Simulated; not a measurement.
# Y2Te2, a composed functional: a self-consistent calculation at fixed positions

Program: an electronic-structure code (development build), plane waves with its own PAW datasets. The cell is disordered. It was generated, and needn't be a real material.

## Input

Lengths are in Å, energies in eV and positions fractional. Keys for the starting density, mixing and convergence are left out.

```yaml
crystal:
  lattice:
    - [4.593314, 1.145497, 1.042369]
    - [-0.012229, 4.774459, 1.714507]
    - [0.062325, 0.415529, 6.049553]
  atoms:
    - { symbol: "Y", position: [0.824264, 0.730332, 0.761907] }
    - { symbol: "Y", position: [0.503421, 0.624332, 0.353103] }
    - { symbol: Te, position: [0.418272, 0.27023, 0.91471] }
    - { symbol: Te, position: [0.908785, 0.083839, 0.198757] }
kpoints:
  mp_grid: { grid: [4, 4, 4], shift: [0.0, 0.0, 0.0] }
magnetization:
  spin_polarized: false
scf:
  occupations: { method: fermi_dirac }
  lower_state_search: "off"
hamiltonian:
  pseudopotentials: { kind: paw }
  xc: { exchange: slater, correlation: pbe }
basis:
  ecutwfc: 420
```

## Result

- Free energy: -20941.7339 eV per cell, -5235.4335 eV per atom (its zero depends on the PAW datasets)
- Energy extrapolated to zero smearing: -20941.6769 eV per cell
- Valence electrons: 54
- k-points at the start of the run: 36
- Spin: not polarised

Electrons near each atom are the smooth valence density's integral over a sphere (radii in Å: Y 1.40, Te 1.40). The spheres may overlap, only waves up to 11 Å⁻¹ are summed, and the values aren't ionic charges.

| Atom | Electrons |
|---|---|
| Y 1 | 8.82 |
| Y 2 | 8.82 |
| Te 3 | 14.18 |
| Te 4 | 14.18 |

Long-wave Fourier components of the smooth valence density, as its integral over the cell times exp(-iG·r), in electrons:

| h k l | d, Å | Re | Im |
|---|---|---|---|
| 0 0 1 | 5.499 | 11.2 | -4.14 |
| 1 0 0 | 4.589 | -4.56 | 7.58 |
| 0 1 0 | 4.531 | 2.83 | -5.68 |
| 0 1 1 | 4.338 | 2.28 | -22.2 |
| 1 1 1 | 3.827 | -14.1 | -10.5 |
| 1 0 1 | 3.795 | 1.60 | -8.16 |
| 1 1 0 | 3.652 | 5.14 | 8.06 |
| 1 0 -1 | 3.303 | -4.09 | 3.29 |
| 0 1 -1 | 3.009 | 5.51 | -5.17 |
| 1 -1 0 | 2.918 | 17.4 | 1.48 |
| 0 1 2 | 2.843 | -4.08 | -15.2 |
| 1 1 2 | 2.798 | -8.88 | -2.74 |
| 0 0 2 | 2.749 | -8.58 | 7.51 |
| 1 -1 -1 | 2.742 | -12.0 | -5.71 |

This state isn't known to be the ground state.
